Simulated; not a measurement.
# Y2F2O2, r2SCANh: a self-consistent calculation at fixed positions

Program: an electronic-structure code (development build), plane waves with its own PAW datasets. The cell is strained, with displaced atoms. It was generated, and needn't be a real material.

## Input

Lengths are in Å, energies in eV and positions fractional. Keys for the starting density, mixing and convergence are left out.

```yaml
crystal:
  lattice:
    - [3.776687, 0.01322, 0.02684]
    - [-1.876895, 3.214785, -0.03687]
    - [-1.840018, 1.022284, 6.385791]
  atoms:
    - { symbol: "Y", position: [0.248382, 0.758935, 0.720465] }
    - { symbol: "Y", position: [0.799498, 0.251136, 0.288703] }
    - { symbol: F, position: [0.401586, 0.648453, 0.101856] }
    - { symbol: F, position: [0.6313, 0.312302, 0.886357] }
    - { symbol: O, position: [0.061491, 0.832245, 0.360601] }
    - { symbol: O, position: [0.858448, 0.129634, 0.664534] }
kpoints:
  mp_grid: { grid: [3, 3, 2], shift: [0, 0, 0] }
magnetization:
  spin_polarized: false
scf:
  occupations: { method: fermi_dirac }
hamiltonian:
  pseudopotentials: { kind: paw }
  xc: r2scanh
basis:
  ecutwfc: 500
```

## Result

The hybrid ran on the mesh above. Its free energy and density were then corrected to a 6×6×3 mesh, by adding the change that an r2SCAN run showed between the two meshes.

- Free energy: -10488.0758 eV per cell, -1748.0126 eV per atom (its zero depends on the PAW datasets)
- Valence electrons: 48
- k-points at the start of the run: 10
- Spin: not polarised

Electrons near each atom are the smooth valence density's integral over a sphere (radii in Å: Y 1.40, F 0.96, O 0.95). The spheres may overlap, only waves up to 11 Å⁻¹ are summed, and the values aren't ionic charges.

| Atom | Electrons |
|---|---|
| Y 1 | 9.10 |
| Y 2 | 9.06 |
| F 3 | 6.78 |
| F 4 | 6.80 |
| O 5 | 5.86 |
| O 6 | 5.84 |

Long-wave Fourier components of the smooth valence density, as the integral over the cell of the density times exp(-iG·r), in electrons:

| h k l | d, Å | Re | Im |
|---|---|---|---|
| 0 0 1 | 6.406 | 0.04 | 1.08 |
| 1 0 0 | 3.224 | 0.81 | 2.60 |
| 0 0 2 | 3.203 | -11.0 | 1.26 |
| 1 -1 -1 | 3.192 | -0.47 | 3.95 |
| 0 1 0 | 3.184 | 0.43 | 0.00 |
| 1 -1 0 | 3.095 | -12.9 | 1.76 |
| 1 0 -1 | 3.089 | -12.6 | 1.62 |
| 0 1 1 | 3.041 | -5.79 | 1.02 |
| 1 0 1 | 2.708 | -9.99 | -2.29 |
| 0 1 -1 | 2.693 | -9.11 | -2.57 |
| 1 -1 -2 | 2.667 | -8.76 | 0.23 |
| 1 -1 1 | 2.505 | 1.19 | -1.70 |
| 1 0 -2 | 2.484 | 0.90 | -3.66 |
| 0 1 2 | 2.451 | 2.83 | 1.39 |

This state isn't known to be the ground state.
